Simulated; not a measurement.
# Sc2Al2O2C2Zn2Br4, r2SCAN: a self-consistent calculation at fixed positions

Program: an electronic-structure code (development build), plane waves with its own PAW datasets. The cell is a stack of two films. It was generated, and needn't be a real material.

## Input

Lengths are in Å, energies in eV and positions fractional. Keys for the starting density, mixing and convergence are left out.

```yaml
crystal:
  lattice:
    - [3.607622, -0.019766, -0.002495]
    - [1.78669, 3.068125, 0.011312]
    - [-0.016645, 0.096759, 23.96913]
  atoms:
    - { symbol: Sc, position: [0.715936, 0.760501, 0.242891] }
    - { symbol: Sc, position: [0.419927, 0.407256, 0.064916] }
    - { symbol: Al, position: [0.375432, 0.426812, 0.313502] }
    - { symbol: Al, position: [0.097412, 0.063974, 0.164073] }
    - { symbol: O, position: [0.040555, 0.111947, 0.101819] }
    - { symbol: O, position: [0.69167, 0.836129, 0.035916] }
    - { symbol: C, position: [0.381252, 0.454392, 0.188646] }
    - { symbol: C, position: [0.051829, 0.105548, 0.29522] }
    - { symbol: Zn, position: [0.640006, 0.270254, 0.520961] }
    - { symbol: Zn, position: [0.966768, 0.605393, 0.831605] }
    - { symbol: Br, position: [0.348513, 0.909412, 0.443089] }
    - { symbol: Br, position: [0.629252, 0.282078, 0.76149] }
    - { symbol: Br, position: [0.936438, 0.642227, 0.603836] }
    - { symbol: Br, position: [0.303212, 0.929289, 0.909766] }
kpoints:
  mp_grid: { grid: [6, 6, 1], shift: [0.5, 0.0, 0.0] }
magnetization:
  spin_polarized: false
scf:
  occupations: { method: fermi_dirac }
  lower_state_search: "off"
hamiltonian:
  pseudopotentials: { kind: paw }
  xc: r2scan
total_charge: -1
basis:
  ecutwfc: 500
```

## Result

- Free energy: -24826.7074 eV per cell, -1773.3362 eV per atom (its zero depends on the PAW datasets)
- Energy extrapolated to zero smearing: -24826.6436 eV per cell
- Valence electrons: 101
- k-points at the start of the run: 18
- Spin: not polarised

Electrons near each atom are the smooth valence density's integral over a sphere (radii in Å: Sc 1.40, Al 1.40, O 0.95, C 1.06, Zn 1.40, Br 1.40). The spheres may overlap, only waves up to 11 Å⁻¹ are summed, and the values aren't ionic charges.

| Atom | Electrons |
|---|---|
| Sc 1 | 9.92 |
| Sc 2 | 9.85 |
| Al 3 | 2.39 |
| Al 4 | 4.30 |
| O 5 | 5.99 |
| O 6 | 5.72 |
| C 7 | 3.82 |
| C 8 | 3.80 |
| Zn 9 | 10.88 |
| Zn 10 | 10.95 |
| Br 11 | 6.09 |
| Br 12 | 6.13 |
| Br 13 | 6.07 |
| Br 14 | 6.05 |

Long-wave Fourier components of the smooth valence density, as its integral over the cell times exp(-iG·r), in electrons:

| h k l | d, Å | Re | Im |
|---|---|---|---|
| 0 0 1 | 23.968 | 10.3 | -8.47 |
| 0 0 2 | 11.984 | 2.78 | -6.15 |
| 0 0 3 | 7.989 | -20.4 | 0.59 |
| 0 0 4 | 5.992 | 9.85 | -24.5 |
| 0 0 5 | 4.794 | -5.27 | -19.6 |
| 0 0 6 | 3.995 | -9.15 | -5.91 |
| 0 0 7 | 3.424 | -10.2 | 3.33 |
| 1 0 0 | 3.127 | -2.62 | 9.62 |
| 1 0 -1 | 3.103 | 6.00 | -13.0 |
| 1 0 1 | 3.099 | 1.39 | 0.61 |
| 1 1 0 | 3.098 | -2.52 | 7.00 |
| 0 1 0 | 3.078 | -4.26 | 0.30 |
| 1 1 1 | 3.073 | -14.4 | -2.40 |
| 1 1 -1 | 3.071 | -1.34 | 3.39 |

This state isn't known to be the ground state.
